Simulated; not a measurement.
# Sc2In2Ga2, a composed functional: a self-consistent calculation at fixed positions

Program: an electronic-structure code (development build), plane waves with its own PAW datasets. The cell is a known structure type with other elements put in, then strained and with its atoms displaced. It was generated, and needn't be a real material.

## Input

Lengths are in Å, energies in eV and positions fractional. Keys for the starting density, mixing and convergence are left out.

```yaml
crystal:
  lattice:
    - [2.167653, 3.753348, -0.003389]
    - [-2.159379, 3.748571, 0.001584]
    - [-0.007901, -0.001656, 6.899655]
  atoms:
    - { symbol: Sc, position: [0.009407, 0.978674, 0.97495] }
    - { symbol: Sc, position: [0.005509, 0.992693, 0.493678] }
    - { symbol: In, position: [0.361252, 0.313699, 0.314532] }
    - { symbol: In, position: [0.648509, 0.68265, 0.809287] }
    - { symbol: Ga, position: [0.373233, 0.314511, 0.685679] }
    - { symbol: Ga, position: [0.697599, 0.647895, 0.206834] }
kpoints:
  mp_grid: { grid: [5, 5, 3], shift: [0.0, 0.5, 0.0] }
magnetization:
  spin_polarized: false
scf:
  occupations: { method: fermi_dirac }
  lower_state_search: "off"
hamiltonian:
  pseudopotentials: { kind: paw }
  xc: { exchange: r2scan, correlation: pbe }
basis:
  ecutwfc: 500
```

## Result

- Free energy: -23084.5625 eV per cell, -3847.4271 eV per atom (its zero depends on the PAW datasets)
- Energy extrapolated to zero smearing: -23084.4982 eV per cell
- Valence electrons: 74
- k-points at the start of the run: 38
- Spin: not polarised

Electrons near each atom are the smooth valence density's integral over a sphere (radii in Å: Sc 1.40, In 1.40, Ga 1.40). The spheres may overlap, only waves up to 11 Å⁻¹ are summed, and the values aren't ionic charges.

| Atom | Electrons |
|---|---|
| Sc 1 | 9.60 |
| Sc 2 | 9.63 |
| In 3 | 11.89 |
| In 4 | 11.85 |
| Ga 5 | 12.42 |
| Ga 6 | 12.31 |

Long-wave Fourier components of the smooth valence density, as its integral over the cell times exp(-iG·r), in electrons:

| h k l | d, Å | Re | Im |
|---|---|---|---|
| 0 0 1 | 6.900 | -1.97 | 0.77 |
| 1 0 0 | 3.752 | -6.59 | 2.02 |
| 1 1 0 | 3.751 | -3.14 | 1.84 |
| 0 1 0 | 3.745 | -2.38 | 0.06 |
| 0 0 2 | 3.450 | -13.6 | 2.52 |
| 1 0 -1 | 3.299 | -1.19 | 11.9 |
| 1 1 -1 | 3.296 | 2.37 | -13.0 |
| 1 1 1 | 3.295 | -2.61 | -8.29 |
| 0 1 1 | 3.294 | 1.32 | 14.5 |
| 1 0 1 | 3.293 | 5.23 | 7.75 |
| 0 1 -1 | 3.289 | -1.64 | 9.15 |
| 1 0 -2 | 2.542 | 22.3 | -5.52 |
| 1 1 -2 | 2.540 | 19.3 | -1.32 |
| 0 1 2 | 2.539 | 18.4 | 3.63 |

This state isn't known to be the ground state.
